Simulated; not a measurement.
# RbScS2, r2SCAN: a self-consistent calculation at fixed positions

Program: an electronic-structure code (development build), plane waves with its own PAW datasets. The cell is a slab in vacuum. It was generated, and needn't be a real material.

## Input

Lengths are in Å, energies in eV and positions fractional. Keys for the starting density, mixing and convergence are left out.

```yaml
crystal:
  lattice:
    - [4.036642, 0.0, 0.0]
    - [-2.33897, 7.439011, 0.0]
    - [0.0, 0.0, 19.25915235]
  atoms:
    - { symbol: Rb, position: [0.316035, 0.9274, 0.51618684] }
    - { symbol: Sc, position: [0.658699, 0.478514, 0.4413486] }
    - { symbol: S, position: [0.684801, 0.632292, 0.5586514] }
    - { symbol: S, position: [0.875142, 0.270147, 0.47634749] }
kpoints:
  mp_grid: { grid: [5, 3, 1], shift: [0.5, 0.0, 0.0] }
magnetization:
  spin_polarized: false
scf:
  occupations: { method: fermi_dirac }
  lower_state_search: "off"
hamiltonian:
  pseudopotentials: { kind: paw }
  xc: r2scan
efield:
  axis: 3
  dipole_correction: true
  amplitude: 0.033
basis:
  ecutwfc: 500
```

## Result

- Free energy: -7232.7241 eV per cell, -1808.1810 eV per atom (its zero depends on the PAW datasets)
- Energy extrapolated to zero smearing: -7232.6875 eV per cell
- Valence electrons: 32
- k-points at the start of the run: 8
- Spin: not polarised

Electrons near each atom are the smooth valence density's integral over a sphere (radii in Å: Rb 1.40, Sc 1.40, S 1.32). The spheres may overlap, only waves up to 11 Å⁻¹ are summed, and the values aren't ionic charges.

| Atom | Electrons |
|---|---|
| Rb 1 | 7.50 |
| Sc 2 | 9.63 |
| S 3 | 5.15 |
| S 4 | 5.37 |

Long-wave Fourier components of the smooth valence density, as its integral over the cell times exp(-iG·r), in electrons:

| h k l | d, Å | Re | Im |
|---|---|---|---|
| 0 0 1 | 19.259 | -30.2 | -1.60 |
| 0 0 2 | 9.630 | 25.2 | 2.89 |
| 0 1 0 | 7.439 | -7.10 | 0.61 |
| 0 1 1 | 6.939 | 3.07 | 2.20 |
| 0 1 -1 | 6.939 | 9.28 | -3.16 |
| 0 0 3 | 6.420 | -18.3 | -3.69 |
| 0 1 2 | 5.887 | 1.90 | -4.79 |
| 0 1 -2 | 5.887 | -9.26 | 5.11 |
| 0 1 3 | 4.860 | -6.66 | 6.73 |
| 0 1 -3 | 4.860 | 7.30 | -6.30 |
| 0 0 4 | 4.815 | 11.1 | 3.94 |
| 0 1 4 | 4.042 | 10.3 | -7.70 |
| 0 1 -4 | 4.042 | -4.14 | 6.74 |
| 1 -1 0 | 3.936 | -0.54 | -9.19 |

This state isn't known to be the ground state.
